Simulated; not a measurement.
# NiCl2, HSE06: a self-consistent calculation at fixed positions

Program: an electronic-structure code (development build), plane waves with its own PAW datasets. The cell matches entry 5910127 of the Crystallography Open Database, at 1.040 times its volume per atom.

## Input

Lengths are in Å, energies in eV and positions fractional. Keys for the starting density, mixing and convergence are left out.

```yaml
crystal:
  lattice:
    - [6.20985692, 0.0, 0.0]
    - [5.17232456, 3.43648214, 0.0]
    - [5.18666903, 1.56594762, 3.03456359]
  atoms:
    - { symbol: Ni, position: [0.0, 0.0, 0.0] }
    - { symbol: Cl, position: [0.25, 0.25, 0.25] }
    - { symbol: Cl, position: [0.75, 0.75, 0.75] }
kpoints:
  mp_grid: { grid: [4, 4, 4], shift: [0, 0, 0] }
magnetization:
  spin_polarized: false
scf:
  occupations: { method: fermi_dirac, width: 0.0445 }
hamiltonian:
  pseudopotentials: { kind: paw }
  xc: hse06
basis:
  ecutwfc: 420
```

## Result

The hybrid ran on the mesh above. Its free energy and density were then corrected to a 6×6×6 mesh, by adding the change that a PBE run showed between the two meshes.

- Free energy: -7999.0072 eV per cell, -2666.3357 eV per atom (its zero depends on the PAW datasets)
- Valence electrons: 32
- k-points at the start of the run: 24
- Spin: not polarised

Electrons near each atom are the smooth valence density's integral over a sphere (radii in Å: Ni 1.38, Cl 1.28). The spheres may overlap, only waves up to 11 Å⁻¹ are summed, and the values aren't ionic charges.

| Atom | Electrons |
|---|---|
| Ni 1 | 17.01 |
| Cl 2 | 6.17 |
| Cl 3 | 6.17 |

Long-wave Fourier components of the smooth valence density, as the integral over the cell of the density times exp(-iG·r), in electrons:

| h k l | d, Å | Re | Im |
|---|---|---|---|
| 1 1 1 | 5.857 | 16.4 | 0.00 |
| 0 1 0 | 3.054 | 13.5 | 0.00 |
| 1 0 0 | 3.054 | 13.5 | 0.00 |
| 0 0 1 | 3.035 | 13.6 | 0.00 |
| 2 2 2 | 2.929 | 6.63 | 0.00 |
| 0 1 1 | 2.925 | 6.61 | 0.00 |
| 1 0 1 | 2.925 | 6.61 | 0.00 |
| 1 1 0 | 2.905 | 6.63 | 0.00 |
| 2 1 1 | 2.533 | 17.4 | 0.00 |
| 1 2 1 | 2.533 | 17.4 | 0.00 |
| 1 1 2 | 2.524 | 17.7 | 0.00 |
| 2 1 2 | 2.326 | 11.7 | 0.00 |
| 1 2 2 | 2.326 | 11.7 | 0.00 |
| 2 2 1 | 2.314 | 11.6 | 0.00 |

This state isn't known to be the ground state. Spin polarisation was switched off, and a magnetic state may lie much lower.
